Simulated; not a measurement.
# CdPd, r2SCAN: a self-consistent calculation at fixed positions

Program: an electronic-structure code (development build), plane waves with its own PAW datasets. The cell is strained, with displaced atoms. It was generated, and needn't be a real material.

## Input

Lengths are in Å, energies in eV and positions fractional. Keys for the starting density, mixing and convergence are left out.

```yaml
crystal:
  lattice:
    - [3.028646, -0.086759, 0.051396]
    - [-0.086759, 2.953613, 0.036008]
    - [0.06164, 0.043184, 3.762403]
  atoms:
    - { symbol: Cd, position: [0.043211, 0.002753, 0.063094] }
    - { symbol: Pd, position: [0.524243, 0.476828, 0.498138] }
kpoints:
  mp_grid: { grid: [6, 6, 5], shift: [0.5, 0.0, 0.5] }
magnetization:
  spin_polarized: false
scf:
  occupations: { method: cold, width: 0.0202 }
  lower_state_search: "off"
hamiltonian:
  pseudopotentials: { kind: paw }
  xc: r2scan
basis:
  ecutwfc: 500
```

## Result

- Free energy: -15254.6100 eV per cell, -7627.3050 eV per atom (its zero depends on the PAW datasets)
- Energy extrapolated to zero smearing: -15254.6099 eV per cell
- Valence electrons: 38
- k-points at the start of the run: 90
- Spin: not polarised

Electrons near each atom are the smooth valence density's integral over a sphere (radii in Å: Cd 1.40, Pd 1.40). The spheres may overlap, only waves up to 11 Å⁻¹ are summed, and the values aren't ionic charges.

| Atom | Electrons |
|---|---|
| Cd 1 | 18.94 |
| Pd 2 | 17.38 |

Long-wave Fourier components of the smooth valence density, as its integral over the cell times exp(-iG·r), in electrons:

| h k l | d, Å | Re | Im |
|---|---|---|---|
| 0 0 1 | 3.760 | 0.53 | -6.10 |
| 1 0 0 | 3.023 | 1.41 | -1.85 |
| 0 1 0 | 2.949 | 1.90 | -1.91 |
| 1 0 1 | 2.397 | 18.1 | -8.26 |
| 0 1 1 | 2.349 | 19.2 | -2.98 |
| 1 0 -1 | 2.318 | 19.7 | -0.13 |
| 0 1 -1 | 2.293 | 18.8 | 5.16 |
| 1 -1 0 | 2.176 | 17.9 | -5.02 |
| 1 1 0 | 2.052 | 16.9 | -2.77 |
| 1 -1 1 | 1.888 | 0.33 | -3.29 |
| 0 0 2 | 1.880 | 12.7 | -5.91 |
| 1 -1 -1 | 1.878 | 2.04 | 3.26 |
| 1 1 1 | 1.833 | -0.06 | -5.25 |
| 1 1 -1 | 1.771 | 1.74 | 0.95 |

This state isn't known to be the ground state.
